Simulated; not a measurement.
# Ba2F6MnW, r2SCAN: a self-consistent calculation at fixed positions

Program: an electronic-structure code (development build), plane waves with its own PAW datasets. The cell is a known structure type with other elements put in, at an estimated volume. It was generated, and needn't be a real material.

## Input

Lengths are in Å, energies in eV and positions fractional. Keys for the starting density, mixing and convergence are left out.

```yaml
crystal:
  lattice:
    - [0.0, 4.235734, 4.235734]
    - [4.235734, 0.0, 4.235734]
    - [4.235734, 4.235734, 0.0]
  atoms:
    - { symbol: Ba, position: [0.25, 0.25, 0.25] }
    - { symbol: Ba, position: [0.75, 0.75, 0.75] }
    - { symbol: F, position: [0.75, 0.25, 0.25] }
    - { symbol: F, position: [0.25, 0.75, 0.25] }
    - { symbol: F, position: [0.25, 0.75, 0.75] }
    - { symbol: F, position: [0.75, 0.25, 0.75] }
    - { symbol: F, position: [0.25, 0.25, 0.75] }
    - { symbol: F, position: [0.75, 0.75, 0.25] }
    - { symbol: Mn, position: [0.0, 0.0, 0.0] }
    - { symbol: W, position: [0.5, 0.5, 0.5] }
kpoints:
  mp_grid: { grid: [4, 4, 4], shift: [0.0, 0.0, 0.0] }
magnetization:
  spin_polarized: false
scf:
  occupations: { method: methfessel_paxton, width: 0.1083 }
  lower_state_search: "off"
hamiltonian:
  pseudopotentials: { kind: paw }
  xc: r2scan
basis:
  ecutwfc: 500
```

## Result

- Free energy: -31090.6887 eV per cell, -3109.0689 eV per atom (its zero depends on the PAW datasets)
- Energy extrapolated to zero smearing: -31090.6885 eV per cell
- Valence electrons: 91
- k-points at the start of the run: 8
- Spin: not polarised

Electrons near each atom are the smooth valence density's integral over a sphere (radii in Å: Ba 1.40, F 0.96, Mn 1.40, W 1.40). The spheres may overlap, only waves up to 11 Å⁻¹ are summed, and the values aren't ionic charges.

| Atom | Electrons |
|---|---|
| Ba 1 | 7.35 |
| Ba 2 | 7.35 |
| F 3 | 6.76 |
| F 4 | 6.76 |
| F 5 | 6.76 |
| F 6 | 6.76 |
| F 7 | 6.76 |
| F 8 | 6.76 |
| Mn 9 | 14.51 |
| W 10 | 12.75 |

Long-wave Fourier components of the smooth valence density, as its integral over the cell times exp(-iG·r), in electrons:

| h k l | d, Å | Re | Im |
|---|---|---|---|
| 0 0 1 | 4.891 | 2.03 | 0.00 |
| 0 1 0 | 4.891 | 2.03 | 0.00 |
| 1 0 0 | 4.891 | 2.03 | 0.00 |
| 1 1 1 | 4.891 | 2.03 | 0.00 |
| 0 1 1 | 4.236 | 23.8 | 0.00 |
| 1 0 1 | 4.236 | 23.8 | 0.00 |
| 1 1 0 | 4.236 | 23.8 | 0.00 |
| 0 1 -1 | 2.995 | 13.8 | 0.00 |
| 1 0 -1 | 2.995 | 13.8 | 0.00 |
| 1 1 2 | 2.995 | 13.8 | 0.00 |
| 1 2 1 | 2.995 | 13.8 | 0.00 |
| 1 -1 0 | 2.995 | 13.8 | 0.00 |
| 2 1 1 | 2.995 | 13.8 | 0.00 |
| 0 1 2 | 2.554 | 3.34 | 0.00 |

This state isn't known to be the ground state.
